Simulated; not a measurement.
# In10Co2Ho2, PBE: a self-consistent calculation at fixed positions

Program: an electronic-structure code (development build), plane waves with its own PAW datasets. The cell is strained, with displaced atoms. It was generated, and needn't be a real material.

## Input

Lengths are in Å, energies in eV and positions fractional. Keys for the starting density, mixing and convergence are left out.

```yaml
crystal:
  lattice:
    - [4.528136, -0.011072, -7.374273]
    - [0.022792, 4.478417, 0.020777]
    - [4.511655, 0.056656, 7.364161]
  atoms:
    - { symbol: In, position: [0.32016, 0.47209, 0.620299] }
    - { symbol: In, position: [0.870293, 0.46083, 0.168551] }
    - { symbol: In, position: [0.103661, 0.009375, 0.401378] }
    - { symbol: In, position: [0.605926, 0.019417, 0.902576] }
    - { symbol: In, position: [0.163138, 0.54712, 0.832729] }
    - { symbol: In, position: [0.654941, 0.474802, 0.329281] }
    - { symbol: In, position: [0.414679, 0.988684, 0.106156] }
    - { symbol: In, position: [0.89685, 0.985327, 0.563806] }
    - { symbol: Co, position: [0.248645, 0.021319, 0.774978] }
    - { symbol: Co, position: [0.756933, 0.024759, 0.244803] }
    - { symbol: In, position: [0.248227, 0.523504, 0.207572] }
    - { symbol: In, position: [0.742169, 0.490029, 0.728288] }
    - { symbol: Ho, position: [0.019858, 0.944725, 0.976671] }
    - { symbol: Ho, position: [0.52226, 0.023694, 0.510351] }
kpoints:
  mp_grid: { grid: [3, 4, 3], shift: [0.5, 0.5, 0.0] }
magnetization:
  spin_polarized: false
scf:
  occupations: { method: fermi_dirac }
  lower_state_search: "off"
hamiltonian:
  pseudopotentials: { kind: paw }
  xc: pbe
basis:
  ecutwfc: 420
```

## Result

- Free energy: -88865.7532 eV per cell, -6347.5538 eV per atom (its zero depends on the PAW datasets)
- Energy extrapolated to zero smearing: -88865.0306 eV per cell
- Valence electrons: 206
- k-points at the start of the run: 18
- Spin: not polarised

Electrons near each atom are the smooth valence density's integral over a sphere (radii in Å: In 1.40, Co 1.39, Ho 1.40). The spheres may overlap, only waves up to 11 Å⁻¹ are summed, and the values aren't ionic charges.

| Atom | Electrons |
|---|---|
| In 1 | 11.57 |
| In 2 | 11.61 |
| In 3 | 11.60 |
| In 4 | 11.53 |
| In 5 | 11.76 |
| In 6 | 11.66 |
| In 7 | 11.68 |
| In 8 | 11.66 |
| Co 9 | 16.82 |
| Co 10 | 16.97 |
| In 11 | 11.60 |
| In 12 | 11.57 |
| Ho 13 | 19.09 |
| Ho 14 | 19.07 |

Long-wave Fourier components of the smooth valence density, as its integral over the cell times exp(-iG·r), in electrons:

| h k l | d, Å | Re | Im |
|---|---|---|---|
| 1 0 0 | 7.713 | 2.33 | -0.91 |
| 0 0 1 | 7.698 | 0.30 | -0.84 |
| 1 0 -1 | 7.369 | -6.27 | -9.05 |
| 1 0 1 | 4.520 | 43.0 | -7.86 |
| 0 1 0 | 4.478 | 42.9 | -3.18 |
| 2 0 -1 | 4.321 | -6.94 | 1.09 |
| 1 0 -2 | 4.312 | -1.97 | -10.5 |
| 0 1 1 | 3.894 | -1.58 | 11.6 |
| 1 1 0 | 3.879 | 5.27 | 12.4 |
| 1 -1 0 | 3.866 | -8.90 | -6.72 |
| 2 0 0 | 3.857 | -18.6 | -9.71 |
| 0 0 2 | 3.849 | -12.8 | -0.72 |
| 0 1 -1 | 3.848 | 4.68 | 6.65 |
| 1 -1 -1 | 3.843 | -24.1 | -11.7 |

This state isn't known to be the ground state.
